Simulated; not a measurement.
# Ba2Pt4Ni5Dy, a composed functional: a self-consistent calculation at fixed positions

Program: an electronic-structure code (development build), plane waves with its own PAW datasets. The cell is a stack of two films. It was generated, and needn't be a real material.

## Input

Lengths are in Å, energies in eV and positions fractional. Keys for the starting density, mixing and convergence are left out.

```yaml
crystal:
  lattice:
    - [4.820718, 0.010823, -0.001952]
    - [-2.399129, 5.022544, -0.034438]
    - [-0.004394, -0.076826, 10.829745]
  atoms:
    - { symbol: Ba, position: [0.110353, 0.548098, 0.153522] }
    - { symbol: Ba, position: [0.869833, 0.059656, 0.446966] }
    - { symbol: Pt, position: [0.415674, 0.136868, 0.189057] }
    - { symbol: Pt, position: [0.179956, 0.653586, 0.496469] }
    - { symbol: Pt, position: [0.815418, 0.965519, 0.094083] }
    - { symbol: Pt, position: [0.577873, 0.452863, 0.392031] }
    - { symbol: Ni, position: [0.769793, 0.591443, 0.70564] }
    - { symbol: Ni, position: [0.765035, 0.103836, 0.71421] }
    - { symbol: Ni, position: [0.2782, 0.097079, 0.713815] }
    - { symbol: Dy, position: [0.268719, 0.561696, 0.877318] }
    - { symbol: Ni, position: [0.598815, 0.258489, 0.878013] }
    - { symbol: Ni, position: [0.92031, 0.901005, 0.865621] }
kpoints:
  mp_grid: { grid: [4, 4, 2], shift: [0.5, 0.5, 0.5] }
magnetization:
  spin_polarized: false
scf:
  occupations: { method: fermi_dirac }
  lower_state_search: "off"
hamiltonian:
  pseudopotentials: { kind: paw }
  xc:
    exchange: { pbe: { weight: 1.0, kappa: 1.159, mu: 0.1928 } }
    correlation: lyp
basis:
  ecutwfc: 420
```

## Result

- Free energy: -101463.9079 eV per cell, -8455.3257 eV per atom (its zero depends on the PAW datasets)
- Energy extrapolated to zero smearing: -101463.2603 eV per cell
- Valence electrons: 202
- k-points at the start of the run: 16
- Spin: not polarised

Electrons near each atom are the smooth valence density's integral over a sphere (radii in Å: Ba 1.40, Pt 1.40, Ni 1.38, Dy 1.40). The spheres may overlap, only waves up to 11 Å⁻¹ are summed, and the values aren't ionic charges.

| Atom | Electrons |
|---|---|
| Ba 1 | 7.47 |
| Ba 2 | 7.45 |
| Pt 3 | 16.91 |
| Pt 4 | 16.80 |
| Pt 5 | 16.92 |
| Pt 6 | 16.87 |
| Ni 7 | 17.37 |
| Ni 8 | 17.65 |
| Ni 9 | 17.59 |
| Dy 10 | 17.88 |
| Ni 11 | 17.55 |
| Ni 12 | 17.65 |

Long-wave Fourier components of the smooth valence density, as its integral over the cell times exp(-iG·r), in electrons:

| h k l | d, Å | Re | Im |
|---|---|---|---|
| 0 0 1 | 10.829 | 11.9 | 42.4 |
| 0 0 2 | 5.415 | -27.9 | 15.2 |
| 0 1 0 | 5.027 | 10.9 | -11.4 |
| 0 1 -1 | 4.585 | 21.1 | -12.1 |
| 0 1 1 | 4.536 | 20.7 | -0.09 |
| 1 0 0 | 4.354 | -4.81 | 17.0 |
| 1 -1 0 | 4.339 | 6.68 | -17.7 |
| 1 0 -1 | 4.050 | 14.2 | -5.53 |
| 1 -1 1 | 4.036 | 12.2 | 12.8 |
| 1 0 1 | 4.031 | -12.2 | 17.4 |
| 1 -1 -1 | 4.021 | 1.50 | 6.60 |
| 0 1 -2 | 3.711 | -17.7 | 52.2 |
| 0 1 2 | 3.659 | -20.1 | -5.32 |
| 0 0 3 | 3.610 | -30.2 | -27.4 |

This state isn't known to be the ground state.
